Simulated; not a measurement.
# NiSiFe2, r2SCAN: a self-consistent calculation at fixed positions

Program: an electronic-structure code (development build), plane waves with its own PAW datasets. The cell is a known structure type with other elements put in, at an estimated volume. It was generated, and needn't be a real material.

## Input

Lengths are in Å, energies in eV and positions fractional. Keys for the starting density, mixing and convergence are left out.

```yaml
crystal:
  lattice:
    - [0.0, 2.861797, 2.861797]
    - [2.861797, 0.0, 2.861797]
    - [2.861797, 2.861797, 0.0]
  atoms:
    - { symbol: Ni, position: [0.5, 0.5, 0.5] }
    - { symbol: Si, position: [0.0, 0.0, 0.0] }
    - { symbol: Fe, position: [0.25, 0.25, 0.25] }
    - { symbol: Fe, position: [0.75, 0.75, 0.75] }
kpoints:
  mp_grid: { grid: [5, 5, 5], shift: [0.0, 0.0, 0.0] }
magnetization:
  spin_polarized: false
scf:
  occupations: { method: fermi_dirac }
  lower_state_search: "off"
hamiltonian:
  pseudopotentials: { kind: paw }
  xc: r2scan
basis:
  ecutwfc: 500
```

## Result

- Free energy: -15455.3093 eV per cell, -3863.8273 eV per atom (its zero depends on the PAW datasets)
- Energy extrapolated to zero smearing: -15455.1856 eV per cell
- Valence electrons: 54
- k-points at the start of the run: 10
- Spin: not polarised

Electrons near each atom are the smooth valence density's integral over a sphere (radii in Å: Ni 1.38, Si 1.40, Fe 1.40). The spheres may overlap, only waves up to 11 Å⁻¹ are summed, and the values aren't ionic charges.

| Atom | Electrons |
|---|---|
| Ni 1 | 17.90 |
| Si 2 | 3.60 |
| Fe 3 | 15.94 |
| Fe 4 | 15.94 |

Long-wave Fourier components of the smooth valence density, as the integral over the cell of the density times exp(-iG·r), in electrons:

| h k l | d, Å | Re | Im |
|---|---|---|---|
| 0 0 1 | 3.304 | -12.9 | 0.00 |
| 0 1 0 | 3.304 | -12.9 | 0.00 |
| 1 0 0 | 3.304 | -12.9 | 0.00 |
| 1 1 1 | 3.304 | -12.9 | 0.00 |
| 0 1 1 | 2.862 | -8.09 | 0.00 |
| 1 0 1 | 2.862 | -8.09 | 0.00 |
| 1 1 0 | 2.862 | -8.09 | 0.00 |
| 0 1 -1 | 2.024 | 27.5 | 0.00 |
| 1 0 -1 | 2.024 | 27.5 | 0.00 |
| 1 1 2 | 2.024 | 27.5 | 0.00 |
| 1 2 1 | 2.024 | 27.5 | 0.00 |
| 1 -1 0 | 2.024 | 27.5 | 0.00 |
| 2 1 1 | 2.024 | 27.5 | 0.00 |
| 0 1 2 | 1.726 | -9.34 | 0.00 |

This state isn't known to be the ground state. Spin polarisation was switched off, and a magnetic state may lie much lower.
